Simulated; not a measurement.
# BC2Cl7, PBE: a self-consistent calculation at fixed positions

Program: an electronic-structure code (development build), plane waves with its own PAW datasets. The system is an isolated atom, molecule or cluster in a periodic box.

## Input

Lengths are in Å, energies in eV and positions fractional. Keys for the starting density, mixing and convergence are left out.

```yaml
crystal:
  lattice:
    - [14.609709, 0.0, 0.0]
    - [0.0, 15.07622, 0.0]
    - [0.0, 0.0, 13.928457]
  atoms:
    - { symbol: B, position: [0.458456504, 0.586868148, 0.495509413] }
    - { symbol: C, position: [0.47326906, 0.480074603, 0.484900236] }
    - { symbol: C, position: [0.568107928, 0.452415961, 0.515138649] }
    - { symbol: Cl, position: [0.542562183, 0.666008576, 0.543473176] }
    - { symbol: Cl, position: [0.344656286, 0.634622388, 0.461663587] }
    - { symbol: Cl, position: [0.388456081, 0.430519686, 0.55292342] }
    - { symbol: Cl, position: [0.455997231, 0.45610728, 0.361513701] }
    - { symbol: Cl, position: [0.59019415, 0.474810742, 0.638486299] }
    - { symbol: Cl, position: [0.655343714, 0.501483035, 0.442893137] }
    - { symbol: Cl, position: [0.577691335, 0.333991424, 0.501819537] }
kpoints:
  mp_grid: { grid: [1, 1, 1], shift: [0.0, 0.0, 0.0] }
magnetization:
  spin_polarized: false
scf:
  occupations: { method: gaussian, width: 0.0312 }
  lower_state_search: "off"
hamiltonian:
  pseudopotentials: { kind: paw }
  xc: pbe
basis:
  ecutwfc: 420
```

## Result

- Free energy: -8216.9008 eV per cell, -821.6901 eV per atom (its zero depends on the PAW datasets)
- Energy extrapolated to zero smearing: -8216.9008 eV per cell
- Valence electrons: 60
- k-points at the start of the run: 1
- Spin: not polarised

Electrons near each atom are the smooth valence density's integral over a sphere (radii in Å: B 1.15, C 1.06, Cl 1.28). The spheres may overlap, only waves up to 11 Å⁻¹ are summed, and the values aren't ionic charges.

| Atom | Electrons |
|---|---|
| B 1 | 3.07 |
| C 2 | 4.44 |
| C 3 | 4.28 |
| Cl 4 | 6.25 |
| Cl 5 | 6.23 |
| Cl 6 | 6.39 |
| Cl 7 | 6.34 |
| Cl 8 | 6.33 |
| Cl 9 | 6.32 |
| Cl 10 | 6.32 |

Long-wave Fourier components of the smooth valence density, as its integral over the cell times exp(-iG·r), in electrons:

| h k l | d, Å | Re | Im |
|---|---|---|---|
| 0 1 0 | 15.076 | -47.6 | -0.79 |
| 1 0 0 | 14.610 | -47.7 | 2.60 |
| 0 0 1 | 13.928 | -51.9 | 0.03 |
| 1 1 0 | 10.492 | 41.9 | -0.88 |
| 1 -1 0 | 10.492 | 33.4 | -4.01 |
| 0 1 1 | 10.231 | 40.6 | 0.41 |
| 0 1 -1 | 10.231 | 40.3 | -0.46 |
| 1 0 1 | 10.081 | 38.2 | -2.42 |
| 1 0 -1 | 10.081 | 43.9 | -1.34 |
| 1 1 1 | 8.380 | -33.2 | -0.19 |
| 1 1 -1 | 8.380 | -38.6 | 2.02 |
| 1 -1 1 | 8.380 | -26.1 | 3.46 |
| 1 -1 -1 | 8.380 | -29.1 | 1.53 |
| 0 2 0 | 7.538 | 22.1 | 4.35 |

This state isn't known to be the ground state.
